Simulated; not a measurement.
# SmCuGa3, PBE: a self-consistent calculation at fixed positions

Program: an electronic-structure code (development build), plane waves with its own PAW datasets. The cell is strained, with displaced atoms. It was generated, and needn't be a real material.

## Input

Lengths are in Å, energies in eV and positions fractional. Keys for the starting density, mixing and convergence are left out.

```yaml
crystal:
  lattice:
    - [-0.048638, 4.195567, 0.040354]
    - [4.193432, -0.048638, -0.002505]
    - [2.075587, 2.022065, -5.291267]
  atoms:
    - { symbol: Sm, position: [0.197026, 0.157851, 0.719377] }
    - { symbol: Cu, position: [0.505738, 0.521999, 0.955317] }
    - { symbol: Ga, position: [0.861838, 0.401814, 0.220462] }
    - { symbol: Ga, position: [0.42391, 0.907431, 0.195768] }
    - { symbol: Ga, position: [0.770064, 0.726482, 0.492402] }
kpoints:
  mp_grid: { grid: [5, 5, 4], shift: [0.5, 0.0, 0.5] }
magnetization:
  spin_polarized: false
scf:
  occupations: { method: fermi_dirac }
  lower_state_search: "off"
hamiltonian:
  pseudopotentials: { kind: paw }
  xc: pbe
basis:
  ecutwfc: 420
```

## Result

- Free energy: -26216.4177 eV per cell, -5243.2835 eV per atom (its zero depends on the PAW datasets)
- Energy extrapolated to zero smearing: -26216.0019 eV per cell
- Valence electrons: 74
- k-points at the start of the run: 50
- Spin: not polarised

Electrons near each atom are the smooth valence density's integral over a sphere (radii in Å: Sm 1.40, Cu 1.40, Ga 1.40). The spheres may overlap, only waves up to 11 Å⁻¹ are summed, and the values aren't ionic charges.

| Atom | Electrons |
|---|---|
| Sm 1 | 13.66 |
| Cu 2 | 18.78 |
| Ga 3 | 12.21 |
| Ga 4 | 12.19 |
| Ga 5 | 12.31 |

Long-wave Fourier components of the smooth valence density, as its integral over the cell times exp(-iG·r), in electrons:

| h k l | d, Å | Re | Im |
|---|---|---|---|
| 0 0 1 | 5.309 | 8.74 | -5.10 |
| 1 0 0 | 3.927 | -13.8 | 3.78 |
| 0 1 1 | 3.901 | -5.43 | -4.00 |
| 0 1 0 | 3.898 | -11.4 | 3.13 |
| 1 0 1 | 3.875 | -5.73 | -6.91 |
| 1 -1 0 | 3.000 | 13.7 | -4.42 |
| 1 1 1 | 2.931 | 12.9 | -1.00 |
| 1 0 -1 | 2.731 | -26.7 | -7.11 |
| 0 1 2 | 2.706 | -18.9 | 6.05 |
| 0 1 -1 | 2.704 | -17.4 | -5.29 |
| 1 0 2 | 2.680 | -16.1 | 7.16 |
| 0 0 2 | 2.655 | -1.41 | -3.13 |
| 1 -1 -1 | 2.628 | -0.83 | -22.5 |
| 1 -1 1 | 2.596 | -0.70 | 29.9 |

This state isn't known to be the ground state.
